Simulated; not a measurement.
# Sb2Cd2Br2S4, PBEsol: a self-consistent calculation at fixed positions

Program: an electronic-structure code (development build), plane waves with its own PAW datasets. The cell matches entry 4001492 of the Crystallography Open Database, at 0.977 times its volume per atom.

## Input

Lengths are in Å, energies in eV and positions fractional. Keys for the starting density, mixing and convergence are left out.

```yaml
crystal:
  lattice:
    - [0.0, 3.900509, 0.0]
    - [6.418824, -1.950255, 0.0]
    - [0.185698, 0.0, -9.584269]
  atoms:
    - { symbol: Sb, position: [0.28673, 0.57346, 0.31185] }
    - { symbol: Sb, position: [0.71327, 0.42654, 0.68815] }
    - { symbol: Cd, position: [0.0, 0.0, 0.0] }
    - { symbol: Cd, position: [0.0, 0.0, 0.5] }
    - { symbol: Br, position: [0.36487, 0.72974, 0.92411] }
    - { symbol: Br, position: [0.63513, 0.27026, 0.07589] }
    - { symbol: S, position: [0.35424, 0.70848, 0.54971] }
    - { symbol: S, position: [0.64576, 0.29152, 0.45029] }
    - { symbol: S, position: [0.91539, 0.83078, 0.25877] }
    - { symbol: S, position: [0.08461, 0.16922, 0.74123] }
kpoints:
  mp_grid: { grid: [5, 3, 2], shift: [0.5, 0.5, 0.0] }
magnetization:
  spin_polarized: false
scf:
  occupations: { method: gaussian, width: 0.0652 }
  lower_state_search: "off"
hamiltonian:
  pseudopotentials: { kind: paw }
  xc: pbesol
basis:
  ecutwfc: 420
```

## Result

- Free energy: -38202.1413 eV per cell, -3820.2141 eV per atom (its zero depends on the PAW datasets)
- Energy extrapolated to zero smearing: -38202.1413 eV per cell
- Valence electrons: 108
- k-points at the start of the run: 16
- Spin: not polarised

Electrons near each atom are the smooth valence density's integral over a sphere (radii in Å: Sb 1.40, Cd 1.40, Br 1.40, S 1.32). The spheres may overlap, only waves up to 11 Å⁻¹ are summed, and the values aren't ionic charges.

| Atom | Electrons |
|---|---|
| Sb 1 | 12.96 |
| Sb 2 | 12.96 |
| Cd 3 | 18.67 |
| Cd 4 | 18.71 |
| Br 5 | 6.07 |
| Br 6 | 6.07 |
| S 7 | 5.31 |
| S 8 | 5.31 |
| S 9 | 5.31 |
| S 10 | 5.31 |

Long-wave Fourier components of the smooth valence density, as its integral over the cell times exp(-iG·r), in electrons:

| h k l | d, Å | Re | Im |
|---|---|---|---|
| 0 0 1 | 9.584 | -10.3 | 0.00 |
| 0 1 0 | 6.418 | 13.7 | 0.00 |
| 0 1 1 | 5.381 | 19.6 | 0.00 |
| 0 1 -1 | 5.285 | -1.40 | 0.00 |
| 0 0 2 | 4.792 | 21.1 | 0.00 |
| 0 1 2 | 3.876 | 28.8 | 0.00 |
| 0 1 -2 | 3.805 | 48.0 | 0.00 |
| 1 0 0 | 3.732 | 22.2 | 0.00 |
| 1 -1 0 | 3.732 | 22.2 | 0.00 |
| 1 -1 -1 | 3.484 | -9.45 | 0.00 |
| 1 0 1 | 3.484 | -9.45 | 0.00 |
| 1 0 -1 | 3.471 | 11.1 | 0.00 |
| 1 -1 1 | 3.471 | 11.1 | 0.00 |
| 0 2 0 | 3.209 | 24.8 | 0.00 |

This state isn't known to be the ground state.
